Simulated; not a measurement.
# Nb6H2, r2SCAN: a self-consistent calculation at fixed positions

Program: an electronic-structure code (development build), plane waves with its own PAW datasets. The cell is a known structure type with other elements put in, then strained and with its atoms displaced. It was generated, and needn't be a real material.

## Input

Lengths are in Å, energies in eV and positions fractional. Keys for the starting density, mixing and convergence are left out.

```yaml
crystal:
  lattice:
    - [4.57356, 0.009973, -0.006537]
    - [0.009973, 4.582281, -0.005251]
    - [-0.006537, -0.005251, 4.561664]
  atoms:
    - { symbol: Nb, position: [0.237102, 0.02194, 0.518828] }
    - { symbol: Nb, position: [0.472044, 0.781596, 0.986728] }
    - { symbol: Nb, position: [0.724073, 0.99885, 0.466677] }
    - { symbol: Nb, position: [0.534542, 0.243073, 0.0237] }
    - { symbol: Nb, position: [0.987046, 0.495707, 0.726191] }
    - { symbol: Nb, position: [0.997581, 0.488722, 0.260825] }
    - { symbol: H, position: [0.97732, 0.979444, 0.982682] }
    - { symbol: H, position: [0.522165, 0.497253, 0.505375] }
kpoints:
  mp_grid: { grid: [4, 4, 4], shift: [0.0, 0.0, 0.0] }
magnetization:
  spin_polarized: false
scf:
  occupations: { method: fermi_dirac }
  lower_state_search: "off"
hamiltonian:
  pseudopotentials: { kind: paw }
  xc: r2scan
basis:
  ecutwfc: 500
```

## Result

- Free energy: -27402.7213 eV per cell, -3425.3402 eV per atom (its zero depends on the PAW datasets)
- Energy extrapolated to zero smearing: -27402.6435 eV per cell
- Valence electrons: 80
- k-points at the start of the run: 36
- Spin: not polarised

Electrons near each atom are the smooth valence density's integral over a sphere (radii in Å: Nb 1.40, H 0.66). The spheres may overlap, only waves up to 11 Å⁻¹ are summed, and the values aren't ionic charges.

| Atom | Electrons |
|---|---|
| Nb 1 | 12.43 |
| Nb 2 | 12.42 |
| Nb 3 | 12.51 |
| Nb 4 | 12.55 |
| Nb 5 | 12.47 |
| Nb 6 | 12.52 |
| H 7 | 0.56 |
| H 8 | 0.56 |

Long-wave Fourier components of the smooth valence density, as its integral over the cell times exp(-iG·r), in electrons:

| h k l | d, Å | Re | Im |
|---|---|---|---|
| 0 1 0 | 4.582 | 2.30 | -2.34 |
| 1 0 0 | 4.574 | -0.47 | 1.47 |
| 0 0 1 | 4.562 | -2.01 | -1.49 |
| 1 1 0 | 3.244 | -14.3 | -1.56 |
| 0 1 -1 | 3.236 | -7.98 | 1.55 |
| 1 0 -1 | 3.234 | -16.6 | -0.38 |
| 1 -1 0 | 3.230 | -17.9 | -0.28 |
| 0 1 1 | 3.229 | -11.8 | 0.53 |
| 1 0 1 | 3.225 | -12.1 | 1.12 |
| 1 1 -1 | 2.648 | 0.08 | 0.24 |
| 1 1 1 | 2.639 | 6.83 | 0.56 |
| 1 -1 -1 | 2.637 | -3.96 | -0.60 |
| 1 -1 1 | 2.636 | -1.49 | 0.48 |
| 0 2 0 | 2.291 | 10.9 | 1.25 |

This state isn't known to be the ground state.
